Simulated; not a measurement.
# Yb2Ce2Se6, PBE: a self-consistent calculation at fixed positions

Program: an electronic-structure code (development build), plane waves with its own PAW datasets. The cell is a slab in vacuum. It was generated, and needn't be a real material.

## Input

Lengths are in Å, energies in eV and positions fractional. Keys for the starting density, mixing and convergence are left out.

```yaml
crystal:
  lattice:
    - [6.767927, 0.0, 0.0]
    - [-0.001655, 9.773601, 0.0]
    - [0.0, 0.0, 12.289412]
  atoms:
    - { symbol: Yb, position: [0.151571, 0.988819, 0.270778] }
    - { symbol: Yb, position: [0.112714, 0.50418, 0.266681] }
    - { symbol: Ce, position: [0.596135, 0.766849, 0.194691] }
    - { symbol: Ce, position: [0.519199, 0.264042, 0.017206] }
    - { symbol: Se, position: [0.023845, 0.754892, 0.286703] }
    - { symbol: Se, position: [0.326689, 0.218225, 0.22319] }
    - { symbol: Se, position: [0.321292, 0.899008, 0.002902] }
    - { symbol: Se, position: [0.770293, 0.407504, 0.124263] }
    - { symbol: Se, position: [0.764097, 0.040587, 0.161835] }
    - { symbol: Se, position: [0.297013, 0.552983, 0.038062] }
kpoints:
  mp_grid: { grid: [3, 2, 1], shift: [0.0, 0.5, 0.0] }
magnetization:
  spin_polarized: false
scf:
  occupations: { method: fermi_dirac }
  lower_state_search: "off"
hamiltonian:
  pseudopotentials: { kind: paw }
  xc: pbe
basis:
  ecutwfc: 420
```

## Result

- Free energy: -73562.6785 eV per cell, -7356.2678 eV per atom (its zero depends on the PAW datasets)
- Energy extrapolated to zero smearing: -73562.2941 eV per cell
- Valence electrons: 168
- k-points at the start of the run: 3
- Spin: not polarised

Electrons near each atom are the smooth valence density's integral over a sphere (radii in Å: Yb 1.40, Ce 1.40, Se 1.40). The spheres may overlap, only waves up to 11 Å⁻¹ are summed, and the values aren't ionic charges.

| Atom | Electrons |
|---|---|
| Yb 1 | 22.14 |
| Yb 2 | 22.02 |
| Ce 3 | 9.19 |
| Ce 4 | 9.32 |
| Se 5 | 15.26 |
| Se 6 | 15.05 |
| Se 7 | 14.70 |
| Se 8 | 15.02 |
| Se 9 | 14.90 |
| Se 10 | 14.78 |

Long-wave Fourier components of the smooth valence density, as its integral over the cell times exp(-iG·r), in electrons:

| h k l | d, Å | Re | Im |
|---|---|---|---|
| 0 0 1 | 12.289 | 59.0 | -117 |
| 0 1 0 | 9.774 | 3.67 | 4.48 |
| 0 1 1 | 7.649 | -1.38 | -11.3 |
| 0 1 -1 | 7.649 | -6.00 | -2.03 |
| 1 0 0 | 6.768 | 12.3 | -38.7 |
| 0 0 2 | 6.145 | -45.3 | -31.4 |
| 1 0 1 | 5.928 | -49.0 | -32.9 |
| 1 0 -1 | 5.928 | -5.43 | 24.8 |
| 1 -1 0 | 5.565 | -16.9 | -18.2 |
| 1 1 0 | 5.564 | 4.92 | 16.1 |
| 0 1 2 | 5.202 | -27.3 | 3.33 |
| 0 1 -2 | 5.202 | 5.64 | -7.07 |
| 1 -1 1 | 5.069 | -30.5 | 5.19 |
| 1 -1 -1 | 5.069 | -3.22 | 2.65 |

This state isn't known to be the ground state.
